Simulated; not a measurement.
# Ge2Zn4, r2SCAN: a self-consistent calculation at fixed positions

Program: an electronic-structure code (development build), plane waves with its own PAW datasets. The cell is a known structure type with other elements put in, then strained and with its atoms displaced. It was generated, and needn't be a real material.

## Input

Lengths are in Å, energies in eV and positions fractional. Keys for the starting density, mixing and convergence are left out.

```yaml
crystal:
  lattice:
    - [-0.001036, 3.169047, 3.183602]
    - [3.166697, 0.031316, 3.151249]
    - [3.18958, 3.159578, 0.008433]
  atoms:
    - { symbol: Ge, position: [0.999373, 0.007971, 0.999272] }
    - { symbol: Ge, position: [0.253845, 0.26644, 0.23545] }
    - { symbol: Zn, position: [0.635044, 0.626711, 0.631716] }
    - { symbol: Zn, position: [0.133391, 0.638131, 0.621656] }
    - { symbol: Zn, position: [0.643515, 0.609436, 0.125264] }
    - { symbol: Zn, position: [0.63575, 0.134496, 0.611835] }
kpoints:
  mp_grid: { grid: [5, 5, 5], shift: [0.0, 0.0, 0.0] }
magnetization:
  spin_polarized: false
scf:
  occupations: { method: fermi_dirac }
  lower_state_search: "off"
hamiltonian:
  pseudopotentials: { kind: paw }
  xc: r2scan
basis:
  ecutwfc: 500
```

## Result

- Free energy: -21899.5835 eV per cell, -3649.9306 eV per atom (its zero depends on the PAW datasets)
- Energy extrapolated to zero smearing: -21899.5405 eV per cell
- Valence electrons: 76
- k-points at the start of the run: 63
- Spin: not polarised

Electrons near each atom are the smooth valence density's integral over a sphere (radii in Å: Ge 1.40, Zn 1.40). The spheres may overlap, only waves up to 11 Å⁻¹ are summed, and the values aren't ionic charges.

| Atom | Electrons |
|---|---|
| Ge 1 | 13.58 |
| Ge 2 | 13.58 |
| Zn 3 | 12.64 |
| Zn 4 | 12.62 |
| Zn 5 | 12.67 |
| Zn 6 | 12.66 |

Long-wave Fourier components of the smooth valence density, as its integral over the cell times exp(-iG·r), in electrons:

| h k l | d, Å | Re | Im |
|---|---|---|---|
| 1 0 0 | 3.669 | -1.36 | 3.71 |
| 1 1 1 | 3.668 | -2.48 | -2.49 |
| 0 0 1 | 3.654 | -1.85 | 2.09 |
| 0 1 0 | 3.619 | -3.94 | 1.49 |
| 0 1 1 | 3.179 | -2.06 | -0.35 |
| 1 1 0 | 3.163 | 1.55 | 0.69 |
| 1 0 1 | 3.148 | 0.54 | -0.60 |
| 1 0 -1 | 2.251 | 16.0 | -0.81 |
| 2 1 1 | 2.246 | 16.1 | -0.11 |
| 1 1 2 | 2.245 | 16.0 | 1.02 |
| 1 2 1 | 2.233 | 15.8 | -1.04 |
| 1 -1 0 | 2.229 | 15.7 | -0.95 |
| 0 1 -1 | 2.217 | 15.8 | -2.16 |
| 0 1 2 | 1.920 | 15.7 | 14.7 |

This state isn't known to be the ground state.
